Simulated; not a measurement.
# N2Ca3B, r2SCAN: a self-consistent calculation at fixed positions

Program: an electronic-structure code (development build), plane waves with its own PAW datasets. The cell is a crystal's, with a point defect. It was generated, and needn't be a real material.

## Input

Lengths are in Å, energies in eV and positions fractional. Keys for the starting density, mixing and convergence are left out.

```yaml
crystal:
  lattice:
    - [3.528322, 0.013, -0.005069]
    - [0.013, 3.537673, -0.015159]
    - [-0.01173, -0.03508, 8.201877]
  atoms:
    - { symbol: "N", position: [0.051025, 0.018606, 0.654244] }
    - { symbol: Ca, position: [0.450032, 0.492661, 0.288747] }
    - { symbol: Ca, position: [0.521043, 0.474407, 0.716521] }
    - { symbol: "N", position: [0.522344, 0.48735, 0.015475] }
    - { symbol: Ca, position: [0.993441, 0.958672, 0.993401] }
    - { symbol: B, position: [0.99041, 0.982678, 0.47941] }
kpoints:
  mp_grid: { grid: [5, 5, 3], shift: [0.0, 0.5, 0.0] }
magnetization:
  spin_polarized: false
scf:
  occupations: { method: fermi_dirac }
  lower_state_search: "off"
hamiltonian:
  pseudopotentials: { kind: paw }
  xc: r2scan
basis:
  ecutwfc: 500
```

## Result

- Free energy: -6395.6353 eV per cell, -1065.9392 eV per atom (its zero depends on the PAW datasets)
- Energy extrapolated to zero smearing: -6395.6045 eV per cell
- Valence electrons: 43
- k-points at the start of the run: 38
- Spin: not polarised

Electrons near each atom are the smooth valence density's integral over a sphere (radii in Å: N 1.02, Ca 1.40, B 1.15). The spheres may overlap, only waves up to 11 Å⁻¹ are summed, and the values aren't ionic charges.

| Atom | Electrons |
|---|---|
| N 1 | 4.96 |
| Ca 2 | 8.58 |
| Ca 3 | 8.57 |
| N 4 | 4.78 |
| Ca 5 | 8.58 |
| B 6 | 3.01 |

Long-wave Fourier components of the smooth valence density, as its integral over the cell times exp(-iG·r), in electrons:

| h k l | d, Å | Re | Im |
|---|---|---|---|
| 0 0 1 | 8.202 | 4.44 | 3.59 |
| 0 0 2 | 4.101 | -0.81 | -3.16 |
| 0 1 0 | 3.538 | -4.98 | -0.28 |
| 1 0 0 | 3.528 | -4.64 | -1.41 |
| 0 1 -1 | 3.258 | 0.07 | -1.88 |
| 1 0 -1 | 3.244 | 2.84 | -1.39 |
| 0 1 1 | 3.238 | 2.03 | 5.02 |
| 1 0 1 | 3.238 | -0.21 | 4.65 |
| 0 0 3 | 2.734 | 17.3 | -0.59 |
| 0 1 -2 | 2.690 | 11.6 | 4.09 |
| 1 0 -2 | 2.678 | 10.7 | 3.39 |
| 1 0 2 | 2.671 | 10.9 | 0.29 |
| 0 1 2 | 2.667 | 9.96 | 0.46 |
| 1 1 0 | 2.507 | 20.3 | 1.92 |

This state isn't known to be the ground state.
